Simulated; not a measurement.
# Si4Hf4Pt4, PBE: a self-consistent calculation at fixed positions

Program: an electronic-structure code (development build), plane waves with its own PAW datasets. The cell is strained, with displaced atoms. It was generated, and needn't be a real material.

## Input

Lengths are in Å, energies in eV and positions fractional. Keys for the starting density, mixing and convergence are left out.

```yaml
crystal:
  lattice:
    - [6.281839, -0.0388, 0.141618]
    - [-0.023005, 3.932724, 0.009177]
    - [0.162312, 0.01774, 7.515205]
  atoms:
    - { symbol: Si, position: [0.763204, 0.228659, 0.611344] }
    - { symbol: Si, position: [0.736161, 0.744237, 0.116613] }
    - { symbol: Si, position: [0.26249, 0.257991, 0.892413] }
    - { symbol: Si, position: [0.234631, 0.769551, 0.382804] }
    - { symbol: Hf, position: [0.004546, 0.255114, 0.191797] }
    - { symbol: Hf, position: [0.485658, 0.774275, 0.693894] }
    - { symbol: Hf, position: [0.525347, 0.253374, 0.319456] }
    - { symbol: Hf, position: [0.994433, 0.754072, 0.819634] }
    - { symbol: Pt, position: [0.141653, 0.290296, 0.579206] }
    - { symbol: Pt, position: [0.372482, 0.758425, 0.073264] }
    - { symbol: Pt, position: [0.647957, 0.243998, 0.9321] }
    - { symbol: Pt, position: [0.862572, 0.721312, 0.436007] }
kpoints:
  mp_grid: { grid: [3, 5, 3], shift: [0.0, 0.5, 0.5] }
magnetization:
  spin_polarized: false
scf:
  occupations: { method: fermi_dirac }
  lower_state_search: "off"
hamiltonian:
  pseudopotentials: { kind: paw }
  xc: pbe
basis:
  ecutwfc: 420
```

## Result

- Free energy: -115532.3129 eV per cell, -9627.6927 eV per atom (its zero depends on the PAW datasets)
- Energy extrapolated to zero smearing: -115532.2793 eV per cell
- Valence electrons: 192
- k-points at the start of the run: 23
- Spin: not polarised

Electrons near each atom are the smooth valence density's integral over a sphere (radii in Å: Si 1.40, Hf 1.40, Pt 1.40). The spheres may overlap, only waves up to 11 Å⁻¹ are summed, and the values aren't ionic charges.

| Atom | Electrons |
|---|---|
| Si 1 | 4.15 |
| Si 2 | 4.16 |
| Si 3 | 4.03 |
| Si 4 | 4.05 |
| Hf 5 | 24.14 |
| Hf 6 | 24.13 |
| Hf 7 | 24.14 |
| Hf 8 | 24.14 |
| Pt 9 | 17.40 |
| Pt 10 | 17.42 |
| Pt 11 | 17.39 |
| Pt 12 | 17.46 |

Long-wave Fourier components of the smooth valence density, as the integral over the cell of the density times exp(-iG·r), in electrons:

| h k l | d, Å | Re | Im |
|---|---|---|---|
| 0 0 1 | 7.510 | 0.51 | 0.78 |
| 1 0 0 | 6.277 | 0.18 | 2.82 |
| 1 0 1 | 4.924 | 3.11 | 0.28 |
| 1 0 -1 | 4.715 | -4.58 | 0.10 |
| 0 1 0 | 3.933 | -1.64 | -0.05 |
| 0 0 2 | 3.755 | -21.8 | 2.19 |
| 0 1 1 | 3.491 | -40.4 | 5.35 |
| 0 1 -1 | 3.476 | 49.2 | -1.46 |
| 1 -1 0 | 3.351 | -10.2 | 1.11 |
| 1 1 0 | 3.314 | -2.89 | -0.37 |
| 1 0 2 | 3.287 | -26.6 | 1.94 |
| 1 0 -2 | 3.161 | 25.9 | 1.25 |
| 2 0 0 | 3.139 | 57.8 | -1.67 |
| 1 -1 1 | 3.082 | -23.2 | 0.78 |

This state isn't known to be the ground state.
